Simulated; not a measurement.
# ZrS2, r2SCAN: a self-consistent calculation at fixed positions

Program: an electronic-structure code (development build), plane waves with its own PAW datasets. The cell is a known structure type with other elements put in, then strained and with its atoms displaced. It was generated, and needn't be a real material.

## Input

Lengths are in Å, energies in eV and positions fractional. Keys for the starting density, mixing and convergence are left out.

```yaml
crystal:
  lattice:
    - [1.729621, 2.976718, -0.008958]
    - [-1.735852, 2.980315, 0.014964]
    - [-0.038552, 0.005589, 5.561758]
  atoms:
    - { symbol: Zr, position: [0.98164, 0.027116, 0.036219] }
    - { symbol: S, position: [0.295219, 0.381485, 0.218735] }
    - { symbol: S, position: [0.705709, 0.620806, 0.757715] }
kpoints:
  mp_grid: { grid: [6, 6, 3], shift: [0.5, 0.0, 0.5] }
magnetization:
  spin_polarized: false
scf:
  occupations: { method: fermi_dirac }
  lower_state_search: "off"
hamiltonian:
  pseudopotentials: { kind: paw }
  xc: r2scan
basis:
  ecutwfc: 500
```

## Result

- Free energy: -6009.5171 eV per cell, -2003.1724 eV per atom (its zero depends on the PAW datasets)
- Energy extrapolated to zero smearing: -6009.5170 eV per cell
- Valence electrons: 24
- k-points at the start of the run: 54
- Spin: not polarised

Electrons near each atom are the smooth valence density's integral over a sphere (radii in Å: Zr 1.40, S 1.32). The spheres may overlap, only waves up to 11 Å⁻¹ are summed, and the values aren't ionic charges.

| Atom | Electrons |
|---|---|
| Zr 1 | 10.77 |
| S 2 | 5.99 |
| S 3 | 5.51 |

Long-wave Fourier components of the smooth valence density, as its integral over the cell times exp(-iG·r), in electrons:

| h k l | d, Å | Re | Im |
|---|---|---|---|
| 0 0 1 | 5.561 | 10.3 | -1.94 |
| 0 1 0 | 2.998 | 1.87 | -0.99 |
| 1 0 0 | 2.993 | 4.37 | 0.68 |
| 1 1 0 | 2.978 | 3.44 | -0.29 |
| 0 0 2 | 2.781 | 0.51 | -3.12 |
| 0 1 1 | 2.653 | 1.37 | -2.19 |
| 1 0 -1 | 2.647 | 8.66 | 1.37 |
| 1 1 1 | 2.628 | 8.20 | -1.13 |
| 0 1 -1 | 2.625 | 7.26 | 0.02 |
| 1 1 -1 | 2.623 | 1.04 | 1.17 |
| 1 0 1 | 2.623 | 0.91 | -0.83 |
| 0 1 2 | 2.052 | 3.59 | -1.80 |
| 1 0 -2 | 2.048 | 3.99 | 1.75 |
| 1 1 2 | 2.035 | 4.28 | -1.53 |

This state isn't known to be the ground state.
